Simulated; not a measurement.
# W2Se4, r2SCANh: a self-consistent calculation at fixed positions

Program: an electronic-structure code (development build), plane waves with its own PAW datasets. The cell matches entry 9012193 of the Crystallography Open Database, at 1.029 times its volume per atom.

## Input

Lengths are in Å, energies in eV and positions fractional. Keys for the starting density, mixing and convergence are left out.

```yaml
crystal:
  lattice:
    - [3.313842, 0.0, 0.0]
    - [-1.656921, 2.869876, 0.0]
    - [0.0, 0.0, 13.085739]
  atoms:
    - { symbol: W, position: [0.33333, 0.66667, 0.25] }
    - { symbol: W, position: [0.66666, 0.33333, 0.75] }
    - { symbol: Se, position: [0.33333, 0.66667, 0.6211] }
    - { symbol: Se, position: [0.66666, 0.33333, 0.1211] }
    - { symbol: Se, position: [0.33333, 0.66667, 0.8789] }
    - { symbol: Se, position: [0.66667, 0.33334, 0.3789] }
kpoints:
  mp_grid: { grid: [4, 4, 1], shift: [0, 0, 0] }
magnetization:
  spin_polarized: false
scf:
  occupations: { method: fermi_dirac }
hamiltonian:
  pseudopotentials: { kind: paw }
  xc: r2scanh
basis:
  ecutwfc: 500
```

## Result

The hybrid ran on the mesh above. Its free energy and density were then corrected to a 6×6×2 mesh, by adding the change that an r2SCAN run showed between the two meshes.

- Free energy: -42706.2296 eV per cell, -7117.7049 eV per atom (its zero depends on the PAW datasets)
- Valence electrons: 92
- k-points at the start of the run: 4
- Spin: not polarised

Electrons near each atom are the smooth valence density's integral over a sphere (radii in Å: W 1.40, Se 1.40). The spheres may overlap, only waves up to 11 Å⁻¹ are summed, and the values aren't ionic charges.

| Atom | Electrons |
|---|---|
| W 1 | 12.51 |
| W 2 | 12.51 |
| Se 3 | 15.24 |
| Se 4 | 15.24 |
| Se 5 | 15.24 |
| Se 6 | 15.24 |

Long-wave Fourier components of the smooth valence density, as its integral over the cell times exp(-iG·r), in electrons:

| h k l | d, Å | Re | Im |
|---|---|---|---|
| 0 0 2 | 6.543 | -21.1 | 0.00 |
| 0 0 4 | 3.271 | -29.6 | 0.00 |
| 0 1 0 | 2.870 | -28.1 | 0.00 |
| 1 0 0 | 2.870 | -28.1 | 0.00 |
| 1 -1 0 | 2.870 | -28.1 | 0.00 |
| 0 1 1 | 2.803 | -13.2 | 0.00 |
| 0 1 -1 | 2.803 | 13.2 | 0.00 |
| 1 0 1 | 2.803 | 13.2 | 0.00 |
| 1 0 -1 | 2.803 | -13.2 | 0.00 |
| 1 -1 1 | 2.803 | -13.2 | 0.00 |
| 1 -1 -1 | 2.803 | 13.2 | 0.00 |
| 0 1 2 | 2.628 | 5.12 | 0.00 |
| 0 1 -2 | 2.628 | 5.12 | 0.00 |
| 1 0 2 | 2.628 | 5.12 | 0.00 |

This state isn't known to be the ground state.
